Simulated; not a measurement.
# Tl2Ga2Se4, r2SCAN: a self-consistent calculation at fixed positions

Program: an electronic-structure code (development build), plane waves with its own PAW datasets. The cell is strained, with displaced atoms. It was generated, and needn't be a real material.

## Input

Lengths are in Å, energies in eV and positions fractional. Keys for the starting density, mixing and convergence are left out.

```yaml
crystal:
  lattice:
    - [0.067525, 0.002659, 6.514987]
    - [4.228517, -4.069846, 3.298195]
    - [4.112368, 4.021222, -3.213455]
  atoms:
    - { symbol: Tl, position: [0.238219, 0.019203, 0.029445] }
    - { symbol: Tl, position: [0.774718, 0.942267, 0.966071] }
    - { symbol: Ga, position: [0.731369, 0.523941, 0.488008] }
    - { symbol: Ga, position: [0.223085, 0.526232, 0.535685] }
    - { symbol: Se, position: [0.624898, 0.518293, 0.794491] }
    - { symbol: Se, position: [0.194786, 0.178418, 0.534468] }
    - { symbol: Se, position: [0.362706, 0.500101, 0.196827] }
    - { symbol: Se, position: [0.848725, 0.761711, 0.517087] }
kpoints:
  mp_grid: { grid: [4, 3, 3], shift: [0.0, 0.5, 0.5] }
magnetization:
  spin_polarized: false
scf:
  occupations: { method: fermi_dirac }
  lower_state_search: "off"
hamiltonian:
  pseudopotentials: { kind: paw }
  xc: r2scan
basis:
  ecutwfc: 500
```

## Result

- Free energy: -52413.3712 eV per cell, -6551.6714 eV per atom (its zero depends on the PAW datasets)
- Energy extrapolated to zero smearing: -52413.3709 eV per cell
- Valence electrons: 116
- k-points at the start of the run: 19
- Spin: not polarised

Electrons near each atom are the smooth valence density's integral over a sphere (radii in Å: Tl 1.40, Ga 1.40, Se 1.40). The spheres may overlap, only waves up to 11 Å⁻¹ are summed, and the values aren't ionic charges.

| Atom | Electrons |
|---|---|
| Tl 1 | 11.14 |
| Tl 2 | 11.18 |
| Ga 3 | 12.60 |
| Ga 4 | 12.42 |
| Se 5 | 15.11 |
| Se 6 | 15.04 |
| Se 7 | 15.06 |
| Se 8 | 15.64 |

Long-wave Fourier components of the smooth valence density, as its integral over the cell times exp(-iG·r), in electrons:

| h k l | d, Å | Re | Im |
|---|---|---|---|
| 0 1 0 | 5.843 | -23.4 | 9.02 |
| 0 0 1 | 5.774 | -21.3 | 6.77 |
| 1 1 0 | 5.185 | -5.63 | -1.61 |
| 1 0 -1 | 5.083 | 1.92 | -1.32 |
| 1 0 0 | 5.077 | -3.22 | -2.56 |
| 1 1 -1 | 5.072 | 8.98 | 5.19 |
| 0 1 1 | 4.170 | 21.8 | -2.33 |
| 0 1 -1 | 4.047 | 24.2 | -1.92 |
| 1 2 0 | 3.259 | -37.4 | -4.66 |
| 2 1 -1 | 3.257 | 12.1 | -2.56 |
| 1 1 1 | 3.236 | 31.7 | -2.07 |
| 1 -1 -1 | 3.209 | -20.9 | 2.74 |
| 1 2 -1 | 3.200 | 26.1 | 6.22 |
| 1 0 -2 | 3.184 | 47.4 | 3.32 |

This state isn't known to be the ground state.
